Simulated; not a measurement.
# S4Cu2Al2, r2SCAN: a self-consistent calculation at fixed positions

Program: an electronic-structure code (development build), plane waves with its own PAW datasets. The cell is a known structure type with other elements put in, then strained and with its atoms displaced. It was generated, and needn't be a real material. It carries a charge of -2 e.

## Input

Lengths are in Å, energies in eV and positions fractional. Keys for the starting density, mixing and convergence are left out.

```yaml
crystal:
  lattice:
    - [-0.000468, 5.421627, 0.000256]
    - [5.423515, -0.000468, 0.000886]
    - [2.710663, 2.710331, -5.270072]
  atoms:
    - { symbol: S, position: [0.382022, 0.359456, 0.759616] }
    - { symbol: S, position: [0.59264, 0.143607, 0.258961] }
    - { symbol: S, position: [0.864209, 0.896512, 0.747192] }
    - { symbol: S, position: [0.13065, 0.626634, 0.262244] }
    - { symbol: Cu, position: [0.961287, 0.982054, 0.023502], spin: 1.0 }
    - { symbol: Cu, position: [0.760017, 0.219011, 0.479007], spin: 1.0 }
    - { symbol: Al, position: [0.490008, 0.519764, 0.001104] }
    - { symbol: Al, position: [0.243853, 0.717691, 0.530294] }
kpoints:
  mp_grid: { grid: [4, 4, 4], shift: [0.0, 0.0, 0.5] }
magnetization:
  spin_polarized: true
scf:
  occupations: { method: fermi_dirac, width: 0.1149 }
hamiltonian:
  pseudopotentials: { kind: paw }
  xc: r2scan
total_charge: -2
basis:
  ecutwfc: 500
```

## Result

- Free energy: -17955.0636 eV per cell, -2244.3829 eV per atom (its zero depends on the PAW datasets)
- Energy extrapolated to zero smearing: -17954.9657 eV per cell
- Valence electrons: 70
- k-points at the start of the run: 32
- Spin: collinear
- Total spin moment of the cell: about 0.5 μB

Electrons near each atom are the smooth valence density's integral over a sphere (radii in Å: S 1.32, Cu 1.40, Al 1.40). The spheres may overlap, only waves up to 11 Å⁻¹ are summed, and the values aren't ionic charges. The spin moments are the program's own, from other spheres that don't overlap.

| Atom | Electrons | Spin moment, μB |
|---|---|---|
| S 1 | 5.60 | 0.03 |
| S 2 | 5.68 | 0.02 |
| S 3 | 5.67 | 0.03 |
| S 4 | 5.63 | 0.02 |
| Cu 5 | 18.71 | 0.01 |
| Cu 6 | 19.00 | 0.01 |
| Al 7 | 2.51 | 0.03 |
| Al 8 | 2.43 | 0.05 |

Long-wave Fourier components of the smooth valence density, as the integral over the cell of the density times exp(-iG·r), in electrons:

| h k l | d, Å | Re | Im |
|---|---|---|---|
| 0 0 1 | 5.271 | -0.42 | -4.42 |
| 0 1 0 | 4.823 | 18.7 | -14.1 |
| 0 1 1 | 4.822 | 10.3 | 14.9 |
| 1 0 0 | 4.822 | 15.0 | 18.9 |
| 1 0 1 | 4.821 | 15.4 | -13.7 |
| 1 -1 0 | 3.835 | 0.40 | 5.69 |
| 1 1 1 | 3.834 | 0.18 | -1.11 |
| 1 -1 1 | 3.101 | 30.0 | 8.69 |
| 1 1 0 | 3.101 | 29.6 | 18.4 |
| 1 -1 -1 | 3.101 | 30.5 | -12.4 |
| 1 1 2 | 3.100 | 28.6 | -4.62 |
| 0 1 -1 | 2.949 | 12.6 | 17.1 |
| 1 0 -1 | 2.949 | 10.6 | -8.58 |
| 1 0 2 | 2.949 | 12.1 | 13.1 |

This state isn't known to be the ground state.
